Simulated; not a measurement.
# Ge4Mn4Dy4, a composed functional: a self-consistent calculation at fixed positions

Program: an electronic-structure code (development build), plane waves with its own PAW datasets. The cell is disordered. It was generated, and needn't be a real material.

## Input

Lengths are in Å, energies in eV and positions fractional. Keys for the starting density, mixing and convergence are left out.

```yaml
crystal:
  lattice:
    - [6.265029, -0.278698, -0.059206]
    - [0.692172, 5.969653, -0.378244]
    - [-0.332914, -0.341382, 7.100575]
  atoms:
    - { symbol: Ge, position: [0.02471, 0.687465, 0.271714] }
    - { symbol: Ge, position: [0.952642, 0.503037, 0.901237] }
    - { symbol: Ge, position: [0.242904, 0.896714, 0.498196] }
    - { symbol: Ge, position: [0.889842, 0.045762, 0.434452] }
    - { symbol: Mn, position: [0.437342, 0.366183, 0.045342] }
    - { symbol: Mn, position: [0.144424, 0.281704, 0.273142] }
    - { symbol: Mn, position: [0.598143, 0.676364, 0.779201] }
    - { symbol: Mn, position: [0.238804, 0.513232, 0.599434] }
    - { symbol: Dy, position: [0.555215, 0.145645, 0.681221] }
    - { symbol: Dy, position: [0.371378, 0.86132, 0.116538] }
    - { symbol: Dy, position: [0.851153, 0.00051, 0.03284] }
    - { symbol: Dy, position: [0.687391, 0.481169, 0.393658] }
kpoints:
  mp_grid: { grid: [3, 3, 3], shift: [0.0, 0.0, 0.5] }
magnetization:
  spin_polarized: false
scf:
  occupations: { method: fermi_dirac, width: 0.1421 }
  lower_state_search: "off"
hamiltonian:
  pseudopotentials: { kind: paw }
  xc: { exchange: b88, correlation: vwn5 }
basis:
  ecutwfc: 420
```

## Result

- Free energy: -75929.9994 eV per cell, -6327.5000 eV per atom (its zero depends on the PAW datasets)
- Energy extrapolated to zero smearing: -75927.4122 eV per cell
- Valence electrons: 196
- k-points at the start of the run: 14
- Spin: not polarised

Electrons near each atom are the smooth valence density's integral over a sphere (radii in Å: Ge 1.40, Mn 1.40, Dy 1.40). The spheres may overlap, only waves up to 11 Å⁻¹ are summed, and the values aren't ionic charges.

| Atom | Electrons |
|---|---|
| Ge 1 | 13.36 |
| Ge 2 | 12.77 |
| Ge 3 | 13.24 |
| Ge 4 | 13.24 |
| Mn 5 | 14.23 |
| Mn 6 | 14.44 |
| Mn 7 | 14.35 |
| Mn 8 | 14.25 |
| Dy 9 | 18.06 |
| Dy 10 | 18.03 |
| Dy 11 | 18.05 |
| Dy 12 | 18.00 |

Long-wave Fourier components of the smooth valence density, as its integral over the cell times exp(-iG·r), in electrons:

| h k l | d, Å | Re | Im |
|---|---|---|---|
| 0 0 1 | 7.061 | -4.05 | -17.0 |
| 1 0 0 | 6.249 | -4.51 | -0.89 |
| 0 1 0 | 5.968 | -4.70 | 3.07 |
| 0 1 -1 | 4.833 | 3.61 | 11.3 |
| 1 0 -1 | 4.791 | 8.97 | 34.1 |
| 1 0 1 | 4.576 | -17.0 | -20.7 |
| 1 1 0 | 4.465 | 9.39 | 8.43 |
| 0 1 1 | 4.325 | 5.12 | -2.17 |
| 1 -1 0 | 4.181 | -3.80 | -0.92 |
| 1 1 -1 | 3.990 | -2.06 | 17.0 |
| 1 -1 1 | 3.675 | -2.07 | 1.27 |
| 1 1 1 | 3.589 | -24.5 | -6.07 |
| 0 0 2 | 3.531 | 11.1 | -5.58 |
| 1 -1 -1 | 3.525 | 12.0 | 20.0 |

This state isn't known to be the ground state.
